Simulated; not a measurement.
# Sr2Mo2O8, PBE: a self-consistent calculation at fixed positions

Program: an electronic-structure code (development build), plane waves with its own PAW datasets. The cell matches entry 1533564 of the Crystallography Open Database, at 1.020 times its volume per atom.

## Input

Lengths are in Å, energies in eV and positions fractional. Keys for the starting density, mixing and convergence are left out.

```yaml
crystal:
  lattice:
    - [0.0, 5.425814, 0.0]
    - [5.425814, 0.0, 0.0]
    - [2.712907, 2.712907, -6.050724]
  atoms:
    - { symbol: Sr, position: [0.875, 0.625, 0.75] }
    - { symbol: Sr, position: [0.125, 0.375, 0.25] }
    - { symbol: Mo, position: [0.375, 0.125, 0.75] }
    - { symbol: Mo, position: [0.625, 0.875, 0.25] }
    - { symbol: O, position: [0.1579, 0.2806, 0.9134] }
    - { symbol: O, position: [0.7806, 0.9287, 0.4134] }
    - { symbol: O, position: [0.4287, 0.806, 0.9134] }
    - { symbol: O, position: [0.306, 0.6579, 0.4134] }
    - { symbol: O, position: [0.8421, 0.7194, 0.0866] }
    - { symbol: O, position: [0.2194, 0.0713, 0.5866] }
    - { symbol: O, position: [0.5713, 0.194, 0.0866] }
    - { symbol: O, position: [0.694, 0.3421, 0.5866] }
kpoints:
  mp_grid: { grid: [4, 4, 3], shift: [0.5, 0.5, 0.5] }
magnetization:
  spin_polarized: false
scf:
  occupations: { method: fermi_dirac }
  lower_state_search: "off"
hamiltonian:
  pseudopotentials: { kind: paw }
  xc: pbe
basis:
  ecutwfc: 420
```

## Result

- Free energy: -21551.1622 eV per cell, -1795.9302 eV per atom (its zero depends on the PAW datasets)
- Energy extrapolated to zero smearing: -21551.1622 eV per cell
- Valence electrons: 96
- k-points at the start of the run: 24
- Spin: not polarised

Electrons near each atom are the smooth valence density's integral over a sphere (radii in Å: Sr 1.40, Mo 1.40, O 0.95). The spheres may overlap, only waves up to 11 Å⁻¹ are summed, and the values aren't ionic charges.

| Atom | Electrons |
|---|---|
| Sr 1 | 8.03 |
| Sr 2 | 8.03 |
| Mo 3 | 14.28 |
| Mo 4 | 14.28 |
| O 5 | 5.74 |
| O 6 | 5.74 |
| O 7 | 5.74 |
| O 8 | 5.74 |
| O 9 | 5.74 |
| O 10 | 5.74 |
| O 11 | 5.74 |
| O 12 | 5.74 |

Long-wave Fourier components of the smooth valence density, as its integral over the cell times exp(-iG·r), in electrons:

| h k l | d, Å | Re | Im |
|---|---|---|---|
| 0 1 0 | 4.951 | 10.6 | 0.00 |
| 0 1 1 | 4.951 | 10.6 | 0.00 |
| 1 0 0 | 4.951 | -10.6 | 0.00 |
| 1 0 1 | 4.951 | 10.6 | 0.00 |
| 1 1 0 | 3.240 | -27.2 | 0.00 |
| 1 1 2 | 3.240 | 27.2 | 0.00 |
| 1 -1 1 | 3.240 | 27.2 | 0.00 |
| 1 -1 -1 | 3.240 | -27.2 | 0.00 |
| 0 1 2 | 3.237 | -12.2 | 0.00 |
| 0 1 -1 | 3.237 | -12.2 | 0.00 |
| 1 0 2 | 3.237 | 12.2 | 0.00 |
| 1 0 -1 | 3.237 | -12.2 | 0.00 |
| 0 0 2 | 3.025 | -7.79 | 0.00 |
| 0 2 1 | 2.713 | 3.04 | 0.00 |

This state isn't known to be the ground state.
